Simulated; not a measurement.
# Ag3Bi3Se6, r2SCAN: a self-consistent calculation at fixed positions

Program: an electronic-structure code (development build), plane waves with its own PAW datasets. The cell is a known structure type with other elements put in, at an estimated volume, with no exact symmetry. It was generated, and needn't be a real material.

## Input

Lengths are in Å, energies in eV and positions fractional. Keys for the starting density, mixing and convergence are left out.

```yaml
crystal:
  lattice:
    - [1.94662075, 3.50716557, 0.04248873]
    - [-2.13652796, 3.61680934, -0.06236848]
    - [0.49105041, -0.05374849, 20.34608986]
  atoms:
    - { symbol: Ag, position: [0.96016, 0.987629, 0.99922] }
    - { symbol: Ag, position: [0.345057, 0.299063, 0.667433] }
    - { symbol: Ag, position: [0.750419, 0.634566, 0.332163] }
    - { symbol: Bi, position: [0.03181, 0.008577, 0.501159] }
    - { symbol: Bi, position: [0.335121, 0.357763, 0.169178] }
    - { symbol: Bi, position: [0.656282, 0.664772, 0.83861] }
    - { symbol: Se, position: [0.980179, 0.004158, 0.257659] }
    - { symbol: Se, position: [0.976404, 0.016078, 0.749598] }
    - { symbol: Se, position: [0.350197, 0.30428, 0.920235] }
    - { symbol: Se, position: [0.677343, 0.637682, 0.071138] }
    - { symbol: Se, position: [0.312254, 0.342771, 0.402322] }
    - { symbol: Se, position: [0.617882, 0.686646, 0.595758] }
kpoints:
  mp_grid: { grid: [5, 5, 1], shift: [0.0, 0.0, 0.5] }
magnetization:
  spin_polarized: false
scf:
  occupations: { method: cold, width: 0.0135 }
  lower_state_search: "off"
hamiltonian:
  pseudopotentials: { kind: paw }
  xc: r2scan
basis:
  ecutwfc: 500
```

## Result

- Free energy: -92916.5436 eV per cell, -7743.0453 eV per atom (its zero depends on the PAW datasets)
- Energy extrapolated to zero smearing: -92916.5436 eV per cell
- Valence electrons: 198
- k-points at the start of the run: 13
- Spin: not polarised

Electrons near each atom are the smooth valence density's integral over a sphere (radii in Å: Ag 1.40, Bi 1.40, Se 1.40). The spheres may overlap, only waves up to 11 Å⁻¹ are summed, and the values aren't ionic charges.

| Atom | Electrons |
|---|---|
| Ag 1 | 17.96 |
| Ag 2 | 17.94 |
| Ag 3 | 18.06 |
| Bi 4 | 12.59 |
| Bi 5 | 12.60 |
| Bi 6 | 12.64 |
| Se 7 | 15.04 |
| Se 8 | 15.00 |
| Se 9 | 15.06 |
| Se 10 | 14.98 |
| Se 11 | 15.03 |
| Se 12 | 15.00 |

Long-wave Fourier components of the smooth valence density, as the integral over the cell of the density times exp(-iG·r), in electrons:

| h k l | d, Å | Re | Im |
|---|---|---|---|
| 0 0 1 | 20.327 | 1.79 | 0.44 |
| 0 0 2 | 10.163 | -2.02 | 3.09 |
| 0 0 3 | 6.776 | 27.6 | 2.79 |
| 0 0 4 | 5.082 | -2.30 | -2.89 |
| 0 0 5 | 4.065 | 2.48 | -1.87 |
| 0 1 0 | 3.620 | 0.07 | -4.29 |
| 0 1 -1 | 3.593 | -1.71 | -7.10 |
| 1 1 0 | 3.558 | -2.62 | 3.61 |
| 0 1 1 | 3.537 | 10.5 | 9.23 |
| 1 1 -1 | 3.507 | 8.31 | 3.84 |
| 1 1 1 | 3.503 | 8.21 | 7.27 |
| 0 1 -2 | 3.461 | -2.77 | 5.73 |
| 1 0 0 | 3.458 | 2.96 | 5.13 |
| 1 0 1 | 3.432 | 10.1 | -2.71 |

This state isn't known to be the ground state.
